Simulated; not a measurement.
# Mg2In4S8, RPBE: a self-consistent calculation at fixed positions

Program: an electronic-structure code (development build), plane waves with its own PAW datasets. The cell is strained, with displaced atoms. It was generated, and needn't be a real material.

## Input

Lengths are in Å, energies in eV and positions fractional. Keys for the starting density, mixing and convergence are left out.

```yaml
crystal:
  lattice:
    - [-0.058322, 5.241457, 5.227096]
    - [5.163277, 0.05165, 5.117124]
    - [5.209978, 5.178186, 0.004949]
  atoms:
    - { symbol: Mg, position: [0.996809, 0.015664, 0.991132] }
    - { symbol: Mg, position: [0.257464, 0.245387, 0.244018] }
    - { symbol: In, position: [0.623344, 0.618785, 0.621106] }
    - { symbol: In, position: [0.127543, 0.624553, 0.622859] }
    - { symbol: In, position: [0.638109, 0.601489, 0.12702] }
    - { symbol: In, position: [0.62002, 0.124452, 0.628071] }
    - { symbol: S, position: [0.385842, 0.399326, 0.371487] }
    - { symbol: S, position: [0.394828, 0.863965, 0.863134] }
    - { symbol: S, position: [0.393823, 0.389252, 0.834269] }
    - { symbol: S, position: [0.861103, 0.409309, 0.853925] }
    - { symbol: S, position: [0.861782, 0.37505, 0.387934] }
    - { symbol: S, position: [0.862837, 0.873462, 0.856968] }
    - { symbol: S, position: [0.392049, 0.847547, 0.382288] }
    - { symbol: S, position: [0.866271, 0.874878, 0.389082] }
kpoints:
  mp_grid: { grid: [3, 3, 3], shift: [0.0, 0.5, 0.0] }
magnetization:
  spin_polarized: false
scf:
  occupations: { method: fermi_dirac }
  lower_state_search: "off"
hamiltonian:
  pseudopotentials: { kind: paw }
  xc: rpbe
basis:
  ecutwfc: 420
```

## Result

- Free energy: -33530.9762 eV per cell, -2395.0697 eV per atom (its zero depends on the PAW datasets)
- Energy extrapolated to zero smearing: -33530.9762 eV per cell
- Valence electrons: 120
- k-points at the start of the run: 14
- Spin: not polarised

Electrons near each atom are the smooth valence density's integral over a sphere (radii in Å: Mg 1.40, In 1.40, S 1.32). The spheres may overlap, only waves up to 11 Å⁻¹ are summed, and the values aren't ionic charges.

| Atom | Electrons |
|---|---|
| Mg 1 | 9.19 |
| Mg 2 | 9.14 |
| In 3 | 11.74 |
| In 4 | 11.62 |
| In 5 | 11.65 |
| In 6 | 11.66 |
| S 7 | 5.58 |
| S 8 | 5.50 |
| S 9 | 5.60 |
| S 10 | 5.60 |
| S 11 | 5.54 |
| S 12 | 5.52 |
| S 13 | 5.55 |
| S 14 | 5.50 |

Long-wave Fourier components of the smooth valence density, as its integral over the cell times exp(-iG·r), in electrons:

| h k l | d, Å | Re | Im |
|---|---|---|---|
| 1 0 0 | 6.082 | -9.44 | 9.68 |
| 1 1 1 | 5.992 | -8.58 | -8.54 |
| 0 0 1 | 5.983 | -9.49 | 9.45 |
| 0 1 0 | 5.912 | -10.1 | 6.91 |
| 0 1 1 | 5.215 | -0.08 | -0.98 |
| 1 0 1 | 5.183 | 0.79 | 0.44 |
| 1 1 0 | 5.168 | 2.11 | -0.67 |
| 1 0 -1 | 3.708 | 15.7 | 0.38 |
| 2 1 1 | 3.701 | 15.6 | -0.80 |
| 1 -1 0 | 3.680 | 15.3 | -1.08 |
| 1 1 2 | 3.673 | 15.7 | -1.11 |
| 1 2 1 | 3.634 | 15.5 | 0.67 |
| 0 1 -1 | 3.620 | 15.6 | -2.17 |
| 1 -1 -1 | 3.166 | 18.8 | 16.8 |

This state isn't known to be the ground state.
